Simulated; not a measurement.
# NaS2Zr, r2SCAN: a self-consistent calculation at fixed positions

Program: an electronic-structure code (development build), plane waves with its own PAW datasets. The cell is a known structure type with other elements put in, then strained and with its atoms displaced. It was generated, and needn't be a real material.

## Input

Lengths are in Å, energies in eV and positions fractional. Keys for the starting density, mixing and convergence are left out.

```yaml
crystal:
  lattice:
    - [3.473658, -0.049949, -0.076046]
    - [-1.780087, 3.015357, 0.075162]
    - [-1.891047, 1.100604, 6.793875]
  atoms:
    - { symbol: Na, position: [0.548732, 0.55603, 0.500254] }
    - { symbol: S, position: [0.29861, 0.743587, 0.828621] }
    - { symbol: S, position: [0.764196, 0.286763, 0.217001] }
    - { symbol: Zr, position: [0.960242, 0.005982, 0.007555] }
kpoints:
  mp_grid: { grid: [6, 6, 3], shift: [0.5, 0.0, 0.0] }
magnetization:
  spin_polarized: false
scf:
  occupations: { method: fermi_dirac }
  lower_state_search: "off"
hamiltonian:
  pseudopotentials: { kind: paw }
  xc: r2scan
basis:
  ecutwfc: 500
```

## Result

- Free energy: -7499.8077 eV per cell, -1874.9519 eV per atom (its zero depends on the PAW datasets)
- Energy extrapolated to zero smearing: -7499.7748 eV per cell
- Valence electrons: 33
- k-points at the start of the run: 54
- Spin: not polarised

Electrons near each atom are the smooth valence density's integral over a sphere (radii in Å: Na 1.40, S 1.32, Zr 1.40). The spheres may overlap, only waves up to 11 Å⁻¹ are summed, and the values aren't ionic charges.

| Atom | Electrons |
|---|---|
| Na 1 | 8.32 |
| S 2 | 5.93 |
| S 3 | 5.72 |
| Zr 4 | 10.78 |

Long-wave Fourier components of the smooth valence density, as its integral over the cell times exp(-iG·r), in electrons:

| h k l | d, Å | Re | Im |
|---|---|---|---|
| 0 0 1 | 6.737 | 5.44 | -1.00 |
| 0 0 2 | 3.369 | 8.88 | 0.77 |
| 1 -1 -1 | 3.026 | -1.56 | 1.66 |
| 0 1 0 | 2.947 | -1.07 | 2.13 |
| 1 0 0 | 2.924 | -1.24 | 3.57 |
| 0 1 1 | 2.884 | 7.02 | -1.57 |
| 1 -1 0 | 2.872 | 7.14 | 2.46 |
| 1 0 -1 | 2.864 | 6.80 | -0.02 |
| 1 -1 -2 | 2.662 | 14.9 | 2.95 |
| 0 1 -1 | 2.547 | 14.0 | -1.89 |
| 1 0 1 | 2.531 | 13.7 | -2.06 |
| 0 1 2 | 2.430 | -2.93 | 2.21 |
| 1 0 -2 | 2.419 | -3.43 | 3.20 |
| 1 -1 1 | 2.374 | -3.51 | 1.22 |

This state isn't known to be the ground state.
